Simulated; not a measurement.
# SrGeO3, r2SCAN: a self-consistent calculation at fixed positions

Program: an electronic-structure code (development build), plane waves with its own PAW datasets. The cell is disordered. It was generated, and needn't be a real material.

## Input

Lengths are in Å, energies in eV and positions fractional. Keys for the starting density, mixing and convergence are left out.

```yaml
crystal:
  lattice:
    - [3.801577, -0.120628, -0.892857]
    - [-0.972567, 3.958326, -0.605514]
    - [0.385847, 0.189114, 3.675329]
  atoms:
    - { symbol: Sr, position: [0.007594, 0.591015, 0.931229] }
    - { symbol: Ge, position: [0.388511, 0.310617, 0.435831] }
    - { symbol: O, position: [0.62138, 0.991942, 0.18036] }
    - { symbol: O, position: [0.960201, 0.965306, 0.4761] }
    - { symbol: O, position: [0.422024, 0.863768, 0.555368] }
kpoints:
  mp_grid: { grid: [5, 5, 5], shift: [0.0, 0.5, 0.0] }
magnetization:
  spin_polarized: false
scf:
  occupations: { method: fermi_dirac }
  lower_state_search: "off"
hamiltonian:
  pseudopotentials: { kind: paw }
  xc: r2scan
basis:
  ecutwfc: 500
```

## Result

- Free energy: -9555.3083 eV per cell, -1911.0617 eV per atom (its zero depends on the PAW datasets)
- Energy extrapolated to zero smearing: -9555.2660 eV per cell
- Valence electrons: 42
- k-points at the start of the run: 63
- Spin: not polarised

Electrons near each atom are the smooth valence density's integral over a sphere (radii in Å: Sr 1.40, Ge 1.40, O 0.95). The spheres may overlap, only waves up to 11 Å⁻¹ are summed, and the values aren't ionic charges.

| Atom | Electrons |
|---|---|
| Sr 1 | 8.31 |
| Ge 2 | 13.52 |
| O 3 | 5.64 |
| O 4 | 5.65 |
| O 5 | 5.69 |

Long-wave Fourier components of the smooth valence density, as the integral over the cell of the density times exp(-iG·r), in electrons:

| h k l | d, Å | Re | Im |
|---|---|---|---|
| 0 1 0 | 3.966 | 3.95 | -1.63 |
| 1 0 0 | 3.757 | -5.59 | -4.97 |
| 0 0 1 | 3.626 | -11.8 | -5.10 |
| 1 -1 0 | 3.138 | 1.67 | -2.01 |
| 0 1 -1 | 2.911 | 0.17 | 9.96 |
| 1 0 -1 | 2.846 | 7.58 | 2.10 |
| 0 1 1 | 2.490 | -8.77 | 2.52 |
| 1 1 0 | 2.445 | -5.65 | 10.6 |
| 1 0 1 | 2.423 | 8.26 | 11.4 |
| 1 -1 -1 | 2.385 | -12.0 | 5.49 |
| 1 -1 1 | 2.361 | -9.76 | -1.54 |
| 1 1 -1 | 2.246 | -9.12 | -4.33 |
| 0 2 0 | 1.983 | 0.69 | 7.47 |
| 1 -2 0 | 1.963 | 1.66 | 13.6 |

This state isn't known to be the ground state.
